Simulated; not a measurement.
# La2Au2Te2, r2SCAN with spin-orbit coupling: a self-consistent calculation at fixed positions

Program: an electronic-structure code (development build), plane waves with its own PAW datasets. The cell is a known structure type with other elements put in, at an estimated volume. It was generated, and needn't be a real material.

## Input

Lengths are in Å, energies in eV and positions fractional. Keys for the starting density, mixing and convergence are left out.

```yaml
crystal:
  lattice:
    - [2.400468, 4.157729, 0.0]
    - [-2.400468, 4.157729, 0.0]
    - [0.0, 0.0, 9.415038]
  atoms:
    - { symbol: La, position: [0.0, 0.0, 0.0] }
    - { symbol: La, position: [0.0, 0.0, 0.5] }
    - { symbol: Au, position: [0.3333, 0.3334, 0.25] }
    - { symbol: Au, position: [0.6666, 0.6667, 0.75] }
    - { symbol: Te, position: [0.3333, 0.3334, 0.75] }
    - { symbol: Te, position: [0.6666, 0.6667, 0.25] }
kpoints:
  mp_grid: { grid: [4, 4, 2], shift: [0.0, 0.0, 0.0] }
magnetization:
  noncollinear: true
  spin_orbit: true
scf:
  occupations: { method: fermi_dirac }
hamiltonian:
  pseudopotentials: { kind: paw_fr }
  xc: r2scan
basis:
  ecutwfc: 500
```

## Result

- Free energy: -52750.2146 eV per cell, -8791.7024 eV per atom (its zero depends on the PAW datasets)
- Energy extrapolated to zero smearing: -52750.1381 eV per cell
- Valence electrons: 92
- k-points at the start of the run: 14
- Spin: spinor wavefunctions, with every site's spin moment under 0.01 μB

Electrons near each atom are the smooth valence density's integral over a sphere (radii in Å: La 1.40, Au 1.40, Te 1.40). The spheres may overlap, only waves up to 11 Å⁻¹ are summed, and the values aren't ionic charges.

| Atom | Electrons |
|---|---|
| La 1 | 8.05 |
| La 2 | 8.05 |
| Au 3 | 17.88 |
| Au 4 | 17.88 |
| Te 5 | 14.12 |
| Te 6 | 14.12 |

Long-wave Fourier components of the smooth valence density, as its integral over the cell times exp(-iG·r), in electrons:

| h k l | d, Å | Re | Im |
|---|---|---|---|
| 0 0 2 | 4.707 | -42.3 | 0.00 |
| 0 1 0 | 4.158 | -14.4 | 0.01 |
| 1 0 0 | 4.158 | -14.4 | -0.01 |
| 1 1 0 | 4.158 | -14.4 | 0.00 |
| 0 1 1 | 3.803 | -4.83 | 0.00 |
| 0 1 -1 | 3.803 | 4.83 | 0.00 |
| 1 0 1 | 3.803 | -4.83 | 0.00 |
| 1 0 -1 | 3.803 | 4.83 | 0.00 |
| 1 1 1 | 3.803 | 4.83 | 0.00 |
| 1 1 -1 | 3.803 | -4.83 | 0.00 |
| 0 1 2 | 3.116 | 30.1 | -0.01 |
| 0 1 -2 | 3.116 | 30.1 | -0.01 |
| 1 0 2 | 3.116 | 30.1 | 0.01 |
| 1 0 -2 | 3.116 | 30.1 | 0.01 |

This state isn't known to be the ground state.
